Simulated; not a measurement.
# SeSi, PBE: a self-consistent calculation at fixed positions

Program: an electronic-structure code (development build), plane waves with its own PAW datasets. The cell is a known structure type with other elements put in, at an estimated volume. It was generated, and needn't be a real material.

## Input

Lengths are in Å, energies in eV and positions fractional. Keys for the starting density, mixing and convergence are left out.

```yaml
crystal:
  lattice:
    - [0.0, 2.899343, 2.899343]
    - [2.899343, 0.0, 2.899343]
    - [2.899343, 2.899343, 0.0]
  atoms:
    - { symbol: Se, position: [0.0, 0.0, 0.0] }
    - { symbol: Si, position: [0.25, 0.25, 0.25] }
kpoints:
  mp_grid: { grid: [5, 5, 5], shift: [0.0, 0.0, 0.0] }
magnetization:
  spin_polarized: false
scf:
  occupations: { method: gaussian, width: 0.0762 }
  lower_state_search: "off"
hamiltonian:
  pseudopotentials: { kind: paw }
  xc: pbe
basis:
  ecutwfc: 420
```

## Result

- Free energy: -6103.9232 eV per cell, -3051.9616 eV per atom (its zero depends on the PAW datasets)
- Energy extrapolated to zero smearing: -6103.9190 eV per cell
- Valence electrons: 20
- k-points at the start of the run: 10
- Spin: not polarised

Electrons near each atom are the smooth valence density's integral over a sphere (radii in Å: Se 1.40, Si 1.40). The spheres may overlap, only waves up to 11 Å⁻¹ are summed, and the values aren't ionic charges.

| Atom | Electrons |
|---|---|
| Se 1 | 15.05 |
| Si 2 | 3.12 |

Long-wave Fourier components of the smooth valence density, as its integral over the cell times exp(-iG·r), in electrons:

| h k l | d, Å | Re | Im |
|---|---|---|---|
| 0 0 1 | 3.348 | 11.6 | -1.33 |
| 0 1 0 | 3.348 | 11.6 | -1.33 |
| 1 0 0 | 3.348 | 11.6 | -1.33 |
| 1 1 1 | 3.348 | 11.6 | 1.33 |
| 0 1 1 | 2.899 | 9.68 | 0.00 |
| 1 0 1 | 2.899 | 9.68 | 0.00 |
| 1 1 0 | 2.899 | 9.68 | 0.00 |
| 0 1 -1 | 2.050 | 8.08 | 0.00 |
| 1 0 -1 | 2.050 | 8.08 | 0.00 |
| 1 -1 0 | 2.050 | 8.08 | 0.00 |
| 1 2 1 | 2.050 | 8.08 | 0.00 |
| 2 1 1 | 2.050 | 8.08 | 0.00 |
| 1 1 2 | 2.050 | 8.08 | 0.00 |
| 0 1 2 | 1.748 | 6.71 | -0.12 |

This state isn't known to be the ground state.
